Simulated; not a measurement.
# Li2PbSiS4, PBE: a self-consistent calculation at fixed positions

Program: an electronic-structure code (development build), plane waves with its own PAW datasets. The cell is strained, with displaced atoms. It was generated, and needn't be a real material.

## Input

Lengths are in Å, energies in eV and positions fractional. Keys for the starting density, mixing and convergence are left out.

```yaml
crystal:
  lattice:
    - [-3.414698, 3.265932, 3.740362]
    - [3.493388, -3.384352, 3.905063]
    - [3.182431, 3.152086, -3.839311]
  atoms:
    - { symbol: Li, position: [0.749737, 0.259456, 0.483877] }
    - { symbol: Li, position: [0.281101, 0.75648, 0.523193] }
    - { symbol: Pb, position: [0.518112, 0.513322, 0.011575] }
    - { symbol: Si, position: [0.009171, 0.020975, 0.002811] }
    - { symbol: S, position: [0.337806, 0.343619, 0.401344] }
    - { symbol: S, position: [0.705826, 0.06982, 0.047906] }
    - { symbol: S, position: [0.998714, 0.971151, 0.643925] }
    - { symbol: S, position: [0.032312, 0.659412, 0.054318] }
kpoints:
  mp_grid: { grid: [4, 4, 4], shift: [0.5, 0.0, 0.5] }
magnetization:
  spin_polarized: false
scf:
  occupations: { method: fermi_dirac }
  lower_state_search: "off"
hamiltonian:
  pseudopotentials: { kind: paw }
  xc: pbe
basis:
  ecutwfc: 420
```

## Result

- Free energy: -16566.2534 eV per cell, -2070.7817 eV per atom (its zero depends on the PAW datasets)
- Energy extrapolated to zero smearing: -16566.2534 eV per cell
- Valence electrons: 48
- k-points at the start of the run: 32
- Spin: not polarised

Electrons near each atom are the smooth valence density's integral over a sphere (radii in Å: Li 1.40, Pb 1.40, Si 1.40, S 1.32). The spheres may overlap, only waves up to 11 Å⁻¹ are summed, and the values aren't ionic charges.

| Atom | Electrons |
|---|---|
| Li 1 | 2.77 |
| Li 2 | 2.88 |
| Pb 3 | 11.79 |
| Si 4 | 4.39 |
| S 5 | 5.54 |
| S 6 | 5.55 |
| S 7 | 5.53 |
| S 8 | 5.31 |

Long-wave Fourier components of the smooth valence density, as its integral over the cell times exp(-iG·r), in electrons:

| h k l | d, Å | Re | Im |
|---|---|---|---|
| 0 1 0 | 5.068 | -4.71 | -0.48 |
| 0 1 -1 | 4.982 | -4.64 | -0.43 |
| 1 0 -1 | 4.976 | -4.90 | 2.97 |
| 1 0 0 | 4.838 | -3.29 | 0.70 |
| 1 -1 0 | 4.788 | 10.9 | -0.37 |
| 0 0 1 | 4.463 | 9.74 | -2.50 |
| 1 1 -1 | 3.821 | 1.22 | -1.31 |
| 1 -1 -1 | 3.331 | 4.36 | -1.09 |
| 1 -1 1 | 3.202 | 5.16 | 1.23 |
| 0 2 -1 | 3.040 | 12.9 | -10.8 |
| 2 0 -1 | 2.936 | 10.6 | -8.56 |
| 1 1 -2 | 2.914 | 9.17 | 6.75 |
| 1 1 0 | 2.890 | 12.4 | 5.41 |
| 1 -2 0 | 2.859 | -7.79 | 4.47 |

This state isn't known to be the ground state.
